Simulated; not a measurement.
# H4Hf2, PBE: a self-consistent calculation at fixed positions

Program: an electronic-structure code (development build), plane waves with its own PAW datasets. The cell is strained, with displaced atoms. It was generated, and needn't be a real material.

## Input

Lengths are in Å, energies in eV and positions fractional. Keys for the starting density, mixing and convergence are left out.

```yaml
crystal:
  lattice:
    - [-3.509141, 0.006571, 4.372189]
    - [1.749, -1.733528, 2.179031]
    - [1.752588, 1.747274, 2.187133]
  atoms:
    - { symbol: H, position: [0.148004, 0.725815, 0.476887] }
    - { symbol: H, position: [0.620557, 0.994926, 0.149634] }
    - { symbol: H, position: [0.360812, 0.857248, 0.894971] }
    - { symbol: H, position: [0.855592, 0.346002, 0.393005] }
    - { symbol: Hf, position: [0.998744, 0.044185, 0.053727] }
    - { symbol: Hf, position: [0.474188, 0.477729, 0.599574] }
kpoints:
  mp_grid: { grid: [4, 6, 6], shift: [0.0, 0.0, 0.5] }
magnetization:
  spin_polarized: false
scf:
  occupations: { method: fermi_dirac }
  lower_state_search: "off"
hamiltonian:
  pseudopotentials: { kind: paw }
  xc: pbe
basis:
  ecutwfc: 420
```

## Result

- Free energy: -31507.1232 eV per cell, -5251.1872 eV per atom (its zero depends on the PAW datasets)
- Energy extrapolated to zero smearing: -31507.0998 eV per cell
- Valence electrons: 56
- k-points at the start of the run: 72
- Spin: not polarised

Electrons near each atom are the smooth valence density's integral over a sphere (radii in Å: H 0.66, Hf 1.40). The spheres may overlap, only waves up to 11 Å⁻¹ are summed, and the values aren't ionic charges.

| Atom | Electrons |
|---|---|
| H 1 | 0.84 |
| H 2 | 0.73 |
| H 3 | 0.76 |
| H 4 | 0.74 |
| Hf 5 | 24.29 |
| Hf 6 | 24.20 |

Long-wave Fourier components of the smooth valence density, as its integral over the cell times exp(-iG·r), in electrons:

| h k l | d, Å | Re | Im |
|---|---|---|---|
| 1 0 0 | 5.473 | 0.18 | -3.58 |
| 0 0 1 | 2.942 | 2.00 | 3.67 |
| 0 1 0 | 2.930 | 0.15 | -6.38 |
| 2 0 0 | 2.736 | 31.2 | 5.44 |
| 0 1 1 | 2.732 | 28.1 | -16.9 |
| 1 0 1 | 2.729 | 29.5 | -12.7 |
| 1 1 0 | 2.716 | 31.3 | 0.17 |
| 1 1 1 | 2.688 | -2.45 | -4.02 |
| 1 0 -1 | 2.473 | 22.8 | 16.0 |
| 1 -1 0 | 2.467 | 27.3 | 4.76 |
| 1 -1 -1 | 2.257 | 0.18 | -0.23 |
| 2 1 1 | 2.185 | 22.3 | -10.3 |
| 2 0 1 | 2.133 | -0.43 | -0.02 |
| 2 1 0 | 2.126 | 1.61 | -9.69 |

This state isn't known to be the ground state.
